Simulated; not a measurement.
# Ta3Ge6, PBE: a self-consistent calculation at fixed positions

Program: an electronic-structure code (development build), plane waves with its own PAW datasets. The cell is strained, with displaced atoms. It was generated, and needn't be a real material.

## Input

Lengths are in Å, energies in eV and positions fractional. Keys for the starting density, mixing and convergence are left out.

```yaml
crystal:
  lattice:
    - [2.45904, 4.338401, -0.012743]
    - [-2.600997, 4.42036, -0.104894]
    - [0.142185, -0.104794, 7.40472]
  atoms:
    - { symbol: Ta, position: [0.496748, 0.490525, 0.49607] }
    - { symbol: Ta, position: [0.520455, 0.976496, 0.83624] }
    - { symbol: Ta, position: [0.016084, 0.493791, 0.168788] }
    - { symbol: Ge, position: [0.171506, 0.162886, 0.50762] }
    - { symbol: Ge, position: [0.826048, 0.328461, 0.826851] }
    - { symbol: Ge, position: [0.66083, 0.176608, 0.162839] }
    - { symbol: Ge, position: [0.839359, 0.826522, 0.503999] }
    - { symbol: Ge, position: [0.196646, 0.655446, 0.835791] }
    - { symbol: Ge, position: [0.34075, 0.831229, 0.160401] }
kpoints:
  mp_grid: { grid: [4, 4, 3], shift: [0.0, 0.0, 0.0] }
magnetization:
  spin_polarized: false
scf:
  occupations: { method: fermi_dirac }
  lower_state_search: "off"
hamiltonian:
  pseudopotentials: { kind: paw }
  xc: pbe
basis:
  ecutwfc: 420
```

## Result

- Free energy: -55567.2835 eV per cell, -6174.1426 eV per atom (its zero depends on the PAW datasets)
- Energy extrapolated to zero smearing: -55567.2012 eV per cell
- Valence electrons: 123
- k-points at the start of the run: 26
- Spin: not polarised

Electrons near each atom are the smooth valence density's integral over a sphere (radii in Å: Ta 1.40, Ge 1.40). The spheres may overlap, only waves up to 11 Å⁻¹ are summed, and the values aren't ionic charges.

| Atom | Electrons |
|---|---|
| Ta 1 | 10.97 |
| Ta 2 | 10.97 |
| Ta 3 | 10.94 |
| Ge 4 | 12.91 |
| Ge 5 | 12.94 |
| Ge 6 | 12.97 |
| Ge 7 | 12.94 |
| Ge 8 | 12.96 |
| Ge 9 | 12.93 |

Long-wave Fourier components of the smooth valence density, as its integral over the cell times exp(-iG·r), in electrons:

| h k l | d, Å | Re | Im |
|---|---|---|---|
| 0 0 1 | 7.399 | 0.48 | 1.05 |
| 0 1 0 | 4.439 | 0.91 | -0.03 |
| 1 1 0 | 4.377 | 4.00 | 0.54 |
| 1 0 0 | 4.319 | -0.76 | -0.91 |
| 0 1 -1 | 3.886 | -1.61 | 4.26 |
| 1 1 -1 | 3.812 | 5.19 | -1.86 |
| 1 0 1 | 3.760 | -5.90 | 3.63 |
| 0 1 1 | 3.732 | -3.11 | -2.91 |
| 1 1 1 | 3.724 | 7.49 | 0.83 |
| 1 0 -1 | 3.701 | -3.90 | -4.11 |
| 0 0 2 | 3.700 | 0.75 | -1.84 |
| 0 1 -2 | 2.908 | 6.05 | 7.47 |
| 1 1 -2 | 2.863 | -6.51 | -0.62 |
| 1 0 2 | 2.835 | 2.78 | 2.52 |

This state isn't known to be the ground state.
